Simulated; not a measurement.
# Hg2P2O8Li2, RPBE: a self-consistent calculation at fixed positions

Program: an electronic-structure code (development build), plane waves with its own PAW datasets. The cell is strained, with displaced atoms. It was generated, and needn't be a real material.

## Input

Lengths are in Å, energies in eV and positions fractional. Keys for the starting density, mixing and convergence are left out.

```yaml
crystal:
  lattice:
    - [4.379383, 0.055406, 0.045724]
    - [0.055406, 4.523712, -0.034647]
    - [0.080122, -0.060713, 7.999902]
  atoms:
    - { symbol: Hg, position: [0.477181, 0.993536, 0.148718] }
    - { symbol: Hg, position: [0.996957, 0.508396, 0.800247] }
    - { symbol: P, position: [0.013309, 0.523473, 0.287451] }
    - { symbol: P, position: [0.520461, 0.009668, 0.744402] }
    - { symbol: O, position: [0.214348, 0.278027, 0.151698] }
    - { symbol: O, position: [0.356802, 0.828401, 0.869134] }
    - { symbol: O, position: [0.809228, 0.701703, 0.140364] }
    - { symbol: O, position: [0.701195, 0.218268, 0.850286] }
    - { symbol: O, position: [0.246117, 0.676557, 0.36004] }
    - { symbol: O, position: [0.687504, 0.823816, 0.634434] }
    - { symbol: O, position: [0.788811, 0.307236, 0.374917] }
    - { symbol: O, position: [0.288835, 0.178122, 0.641883] }
    - { symbol: Li, position: [0.484219, 0.509584, 0.475841] }
    - { symbol: Li, position: [0.989359, 0.028007, 0.498202] }
kpoints:
  mp_grid: { grid: [4, 4, 3], shift: [0.0, 0.5, 0.0] }
magnetization:
  spin_polarized: false
scf:
  occupations: { method: fermi_dirac }
  lower_state_search: "off"
hamiltonian:
  pseudopotentials: { kind: paw }
  xc: rpbe
basis:
  ecutwfc: 420
```

## Result

- Free energy: -34136.2016 eV per cell, -2438.3001 eV per atom (its zero depends on the PAW datasets)
- Energy extrapolated to zero smearing: -34136.2016 eV per cell
- Valence electrons: 104
- k-points at the start of the run: 24
- Spin: not polarised

Electrons near each atom are the smooth valence density's integral over a sphere (radii in Å: Hg 1.40, P 1.39, O 0.95, Li 1.40). The spheres may overlap, only waves up to 11 Å⁻¹ are summed, and the values aren't ionic charges.

| Atom | Electrons |
|---|---|
| Hg 1 | 19.46 |
| Hg 2 | 18.74 |
| P 3 | 9.08 |
| P 4 | 11.34 |
| O 5 | 6.02 |
| O 6 | 5.96 |
| O 7 | 5.81 |
| O 8 | 6.02 |
| O 9 | 6.14 |
| O 10 | 6.11 |
| O 11 | 5.91 |
| O 12 | 5.97 |
| Li 13 | 4.79 |
| Li 14 | 3.80 |

Long-wave Fourier components of the smooth valence density, as its integral over the cell times exp(-iG·r), in electrons:

| h k l | d, Å | Re | Im |
|---|---|---|---|
| 0 0 1 | 7.998 | 9.47 | 2.36 |
| 0 1 0 | 4.522 | 1.57 | 0.42 |
| 1 0 0 | 4.378 | -3.60 | -1.62 |
| 0 0 2 | 3.999 | -24.3 | -3.74 |
| 0 1 -1 | 3.963 | 4.37 | 11.4 |
| 0 1 1 | 3.910 | 6.10 | -8.51 |
| 1 0 1 | 3.874 | -8.62 | 11.0 |
| 1 0 -1 | 3.807 | -0.69 | -13.1 |
| 1 1 0 | 3.186 | -30.0 | -4.42 |
| 1 -1 0 | 3.107 | -28.6 | -0.23 |
| 0 1 -2 | 3.019 | 5.53 | 23.5 |
| 1 0 2 | 2.983 | -8.06 | 17.7 |
| 0 1 2 | 2.973 | 6.44 | -22.7 |
| 1 1 1 | 2.964 | -16.0 | -5.23 |

This state isn't known to be the ground state.
